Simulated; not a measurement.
# Hg2Cr4O8, PBE +U: a self-consistent calculation at fixed positions

Program: an electronic-structure code (development build), plane waves with its own PAW datasets. The cell is strained, with displaced atoms. It was generated, and needn't be a real material.

## Input

Lengths are in Å, energies in eV and positions fractional. Keys for the starting density, mixing and convergence are left out.

```yaml
crystal:
  lattice:
    - [0.112128, 4.369081, 4.28351]
    - [4.455961, 0.092101, 4.303537]
    - [4.53738, 4.470527, 0.010682]
  atoms:
    - { symbol: Hg, position: [0.386547, 0.372174, 0.350081] }
    - { symbol: Hg, position: [0.622865, 0.622865, 0.625718] }
    - { symbol: Cr, position: [0.988071, 0.010494, 0.014936], spin: 3.0 }
    - { symbol: Cr, position: [0.490892, 0.989603, 0.018051], spin: 3.0 }
    - { symbol: Cr, position: [0.000184, 0.011028, 0.505087], spin: 3.0 }
    - { symbol: Cr, position: [0.996488, 0.486467, 0.000321], spin: -3.0 }
    - { symbol: O, position: [0.233854, 0.226558, 0.220588] }
    - { symbol: O, position: [0.182449, 0.780354, 0.775078] }
    - { symbol: O, position: [0.231592, 0.197633, 0.817302] }
    - { symbol: O, position: [0.760046, 0.183777, 0.766931] }
    - { symbol: O, position: [0.812304, 0.220464, 0.246306] }
    - { symbol: O, position: [0.76355, 0.773484, 0.769964] }
    - { symbol: O, position: [0.218195, 0.804686, 0.240055] }
    - { symbol: O, position: [0.759149, 0.792415, 0.187254] }
kpoints:
  mp_grid: { grid: [4, 4, 4], shift: [0.5, 0.5, 0.5] }
magnetization:
  spin_polarized: true
scf:
  occupations: { method: fermi_dirac }
hamiltonian:
  pseudopotentials: { kind: paw }
  xc: pbe
  hubbard:
    projectors: all-electron-ortho-atomic
    sites: [{ species: Cr, l: d, u: 3.53, j: 0.63 }]
basis:
  ecutwfc: 420
```

## Result

- Free energy: -45671.6304 eV per cell, -3262.2593 eV per atom (its zero depends on the PAW datasets)
- Energy extrapolated to zero smearing: -45671.6302 eV per cell
- Valence electrons: 144
- k-points at the start of the run: 32
- Spin: collinear
- Total spin moment of the cell: about 6.0 μB

Electrons near each atom are the smooth valence density's integral over a sphere (radii in Å: Hg 1.40, Cr 1.40, O 0.95). The spheres may overlap, only waves up to 11 Å⁻¹ are summed, and the values aren't ionic charges. The spin moments are the program's own, from other spheres that don't overlap.

| Atom | Electrons | Spin moment, μB |
|---|---|---|
| Hg 1 | 18.62 | 0.01 |
| Hg 2 | 18.62 | 0.01 |
| Cr 3 | 14.07 | 2.28 |
| Cr 4 | 14.06 | 2.35 |
| Cr 5 | 13.94 | 2.38 |
| Cr 6 | 13.64 | -2.35 |
| O 7 | 5.76 | 0.00 |
| O 8 | 5.69 | 0.00 |
| O 9 | 5.73 | 0.02 |
| O 10 | 5.72 | -0.01 |
| O 11 | 5.78 | 0.00 |
| O 12 | 5.69 | 0.00 |
| O 13 | 5.72 | -0.01 |
| O 14 | 5.72 | 0.02 |

Long-wave Fourier components of the smooth valence density, as its integral over the cell times exp(-iG·r), in electrons:

| h k l | d, Å | Re | Im |
|---|---|---|---|
| 1 1 1 | 5.121 | -6.72 | 0.14 |
| 0 0 1 | 5.105 | 9.87 | -3.73 |
| 0 1 0 | 4.984 | 11.0 | -1.86 |
| 1 0 0 | 4.953 | 6.72 | 1.37 |
| 0 1 1 | 4.437 | -2.20 | -1.63 |
| 1 0 1 | 4.371 | -1.66 | -0.31 |
| 1 1 0 | 4.288 | 1.81 | -2.70 |
| 1 1 2 | 3.184 | -27.9 | -5.20 |
| 1 2 1 | 3.095 | -27.9 | 0.36 |
| 1 0 -1 | 3.073 | 27.3 | -3.16 |
| 0 1 -1 | 3.065 | 28.3 | -0.54 |
| 2 1 1 | 3.057 | -27.4 | -2.51 |
| 1 -1 0 | 3.048 | 27.7 | 1.12 |
| 1 2 2 | 2.701 | 29.9 | 0.35 |

This state isn't known to be the ground state.
